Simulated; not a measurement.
# Ti4O6, r2SCAN: a self-consistent calculation at fixed positions

Program: an electronic-structure code (development build), plane waves with its own PAW datasets. The cell is strained, with displaced atoms. It was generated, and needn't be a real material.

## Input

Lengths are in Å, energies in eV and positions fractional. Keys for the starting density, mixing and convergence are left out.

```yaml
crystal:
  lattice:
    - [5.61713182, -0.00976781, 0.03723778]
    - [3.06509968, 4.62544942, 0.03293638]
    - [3.09954016, 1.64403944, 4.34447522]
  atoms:
    - { symbol: Ti, position: [0.09503348, 0.10542269, 0.09471108] }
    - { symbol: Ti, position: [0.42809397, 0.39640825, 0.39120263] }
    - { symbol: Ti, position: [0.88637591, 0.89358886, 0.95619144] }
    - { symbol: Ti, position: [0.61426517, 0.58153809, 0.60797872] }
    - { symbol: O, position: [0.71092348, 0.80370614, 0.23701007] }
    - { symbol: O, position: [0.24057184, 0.70868096, 0.82810465] }
    - { symbol: O, position: [0.79413035, 0.25713461, 0.70660158] }
    - { symbol: O, position: [0.28810329, 0.22803488, 0.7482803] }
    - { symbol: O, position: [0.73478041, 0.32496029, 0.17672224] }
    - { symbol: O, position: [0.18575718, 0.73850521, 0.3109807] }
kpoints:
  mp_grid: { grid: [4, 4, 4], shift: [0.5, 0.5, 0.0] }
magnetization:
  spin_polarized: false
scf:
  occupations: { method: fermi_dirac, width: 0.0418 }
  lower_state_search: "off"
hamiltonian:
  pseudopotentials: { kind: paw }
  xc: r2scan
basis:
  ecutwfc: 500
```

## Result

- Free energy: -13412.9858 eV per cell, -1341.2986 eV per atom (its zero depends on the PAW datasets)
- Energy extrapolated to zero smearing: -13412.9856 eV per cell
- Valence electrons: 84
- k-points at the start of the run: 32
- Spin: not polarised

Electrons near each atom are the smooth valence density's integral over a sphere (radii in Å: Ti 1.40, O 0.95). The spheres may overlap, only waves up to 11 Å⁻¹ are summed, and the values aren't ionic charges.

| Atom | Electrons |
|---|---|
| Ti 1 | 14.52 |
| Ti 2 | 15.70 |
| Ti 3 | 16.28 |
| Ti 4 | 14.71 |
| O 5 | 7.02 |
| O 6 | 6.12 |
| O 7 | 6.39 |
| O 8 | 6.32 |
| O 9 | 6.51 |
| O 10 | 6.15 |

Long-wave Fourier components of the smooth valence density, as its integral over the cell times exp(-iG·r), in electrons:

| h k l | d, Å | Re | Im |
|---|---|---|---|
| 1 1 1 | 4.684 | 3.39 | 0.04 |
| 1 0 0 | 4.364 | 0.21 | 2.87 |
| 0 1 0 | 4.322 | -2.80 | -0.84 |
| 0 0 1 | 4.319 | 4.00 | -2.42 |
| 1 0 1 | 3.852 | 21.8 | -0.44 |
| 0 1 1 | 3.816 | 22.8 | -0.53 |
| 1 1 0 | 3.803 | 20.1 | 1.31 |
| 2 1 1 | 2.801 | -28.1 | 2.52 |
| 1 1 2 | 2.782 | -25.7 | 3.45 |
| 1 2 1 | 2.764 | -28.6 | 3.81 |
| 1 -1 0 | 2.645 | 18.3 | -3.01 |
| 1 0 -1 | 2.628 | 16.7 | 1.43 |
| 0 1 -1 | 2.621 | 16.0 | 3.06 |
| 2 1 2 | 2.408 | 1.90 | 0.10 |

This state isn't known to be the ground state.
